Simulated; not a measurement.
# ZnCl6, r2SCAN: a self-consistent calculation at fixed positions

Program: an electronic-structure code (development build), plane waves with its own PAW datasets. The system is an isolated atom, molecule or cluster in a periodic box.

## Input

Lengths are in Å, energies in eV and positions fractional. Keys for the starting density, mixing and convergence are left out.

```yaml
crystal:
  lattice:
    - [13.018747, 0.0, 0.0]
    - [0.0, 13.018747, 0.0]
    - [0.0, 0.0, 13.018747]
  atoms:
    - { symbol: Zn, position: [0.5, 0.5, 0.5] }
    - { symbol: Cl, position: [0.670168607, 0.5, 0.5] }
    - { symbol: Cl, position: [0.5, 0.670168607, 0.5] }
    - { symbol: Cl, position: [0.329831393, 0.5, 0.5] }
    - { symbol: Cl, position: [0.5, 0.329831393, 0.5] }
    - { symbol: Cl, position: [0.5, 0.5, 0.670168607] }
    - { symbol: Cl, position: [0.5, 0.5, 0.329831393] }
kpoints:
  mp_grid: { grid: [1, 1, 1], shift: [0.0, 0.0, 0.0] }
magnetization:
  spin_polarized: false
scf:
  occupations: { method: methfessel_paxton, width: 0.0318 }
  lower_state_search: "off"
hamiltonian:
  pseudopotentials: { kind: paw }
  xc: r2scan
basis:
  ecutwfc: 500
```

## Result

- Free energy: -9825.0869 eV per cell, -1403.5838 eV per atom (its zero depends on the PAW datasets)
- Energy extrapolated to zero smearing: -9825.0761 eV per cell
- Valence electrons: 54
- k-points at the start of the run: 1
- Spin: not polarised

Electrons near each atom are the smooth valence density's integral over a sphere (radii in Å: Zn 1.40, Cl 1.28). The spheres may overlap, only waves up to 11 Å⁻¹ are summed, and the values aren't ionic charges.

| Atom | Electrons |
|---|---|
| Zn 1 | 12.13 |
| Cl 2 | 6.06 |
| Cl 3 | 6.06 |
| Cl 4 | 6.06 |
| Cl 5 | 6.06 |
| Cl 6 | 6.06 |
| Cl 7 | 6.06 |

Long-wave Fourier components of the smooth valence density, as its integral over the cell times exp(-iG·r), in electrons:

| h k l | d, Å | Re | Im |
|---|---|---|---|
| 0 0 1 | 13.019 | -45.1 | 0.00 |
| 0 1 0 | 13.019 | -45.1 | 0.00 |
| 1 0 0 | 13.019 | -45.1 | 0.00 |
| 0 1 1 | 9.206 | 36.8 | 0.00 |
| 0 1 -1 | 9.206 | 36.8 | 0.00 |
| 1 0 1 | 9.206 | 36.8 | 0.00 |
| 1 0 -1 | 9.206 | 36.8 | 0.00 |
| 1 1 0 | 9.206 | 36.8 | 0.00 |
| 1 -1 0 | 9.206 | 36.8 | 0.00 |
| 1 1 1 | 7.516 | -29.1 | 0.00 |
| 1 1 -1 | 7.516 | -29.1 | 0.00 |
| 1 -1 1 | 7.516 | -29.1 | 0.00 |
| 1 -1 -1 | 7.516 | -29.1 | 0.00 |
| 0 0 2 | 6.509 | 28.3 | 0.00 |

This state isn't known to be the ground state.
